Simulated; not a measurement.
# BNi, r2SCAN +U: a self-consistent calculation at fixed positions

Program: an electronic-structure code (development build), plane waves with its own PAW datasets. The cell is a known structure type with other elements put in, at an estimated volume. It was generated, and needn't be a real material.

## Input

Lengths are in Å, energies in eV and positions fractional. Keys for the starting density, mixing and convergence are left out.

```yaml
crystal:
  lattice:
    - [2.573836, 0.0, 0.0]
    - [0.0, 2.573836, 0.0]
    - [0.0, 0.0, 2.573836]
  atoms:
    - { symbol: B, position: [0.5, 0.5, 0.5] }
    - { symbol: Ni, position: [0.0, 0.0, 0.0] }
kpoints:
  mp_grid: { grid: [7, 7, 7], shift: [0.0, 0.0, 0.0] }
magnetization:
  spin_polarized: false
scf:
  occupations: { method: fermi_dirac }
  lower_state_search: "off"
hamiltonian:
  pseudopotentials: { kind: paw }
  xc: r2scan
  hubbard:
    projectors: all-electron-ortho-atomic
    sites: [{ species: Ni, l: d, u_eff: 6.73 }]
basis:
  ecutwfc: 500
```

## Result

- Free energy: -5998.1167 eV per cell, -2999.0583 eV per atom (its zero depends on the PAW datasets)
- Energy extrapolated to zero smearing: -5998.1081 eV per cell
- Valence electrons: 21
- k-points at the start of the run: 20
- Spin: not polarised

Electrons near each atom are the smooth valence density's integral over a sphere (radii in Å: B 1.15, Ni 1.38). The spheres may overlap, only waves up to 11 Å⁻¹ are summed, and the values aren't ionic charges.

| Atom | Electrons |
|---|---|
| B 1 | 2.57 |
| Ni 2 | 18.45 |

Eigenvalues of the Hubbard occupation matrices (for one spin):

- Ni 2 3d: 0.86 0.86 0.86 0.94 0.94

Long-wave Fourier components of the smooth valence density, as the integral over the cell of the density times exp(-iG·r), in electrons:

| h k l | d, Å | Re | Im |
|---|---|---|---|
| 0 0 1 | 2.574 | 11.7 | 0.00 |
| 0 1 0 | 2.574 | 11.7 | 0.00 |
| 1 0 0 | 2.574 | 11.7 | 0.00 |
| 0 1 1 | 1.820 | 9.92 | 0.00 |
| 0 1 -1 | 1.820 | 9.92 | 0.00 |
| 1 0 1 | 1.820 | 9.92 | 0.00 |
| 1 0 -1 | 1.820 | 9.92 | 0.00 |
| 1 1 0 | 1.820 | 9.92 | 0.00 |
| 1 -1 0 | 1.820 | 9.92 | 0.00 |
| 1 1 1 | 1.486 | 7.79 | 0.00 |
| 1 1 -1 | 1.486 | 7.79 | 0.00 |
| 1 -1 1 | 1.486 | 7.79 | 0.00 |
| 1 -1 -1 | 1.486 | 7.79 | 0.00 |
| 0 0 2 | 1.287 | 6.32 | 0.00 |

This state isn't known to be the ground state. Spin polarisation was switched off, and a magnetic state may lie much lower.
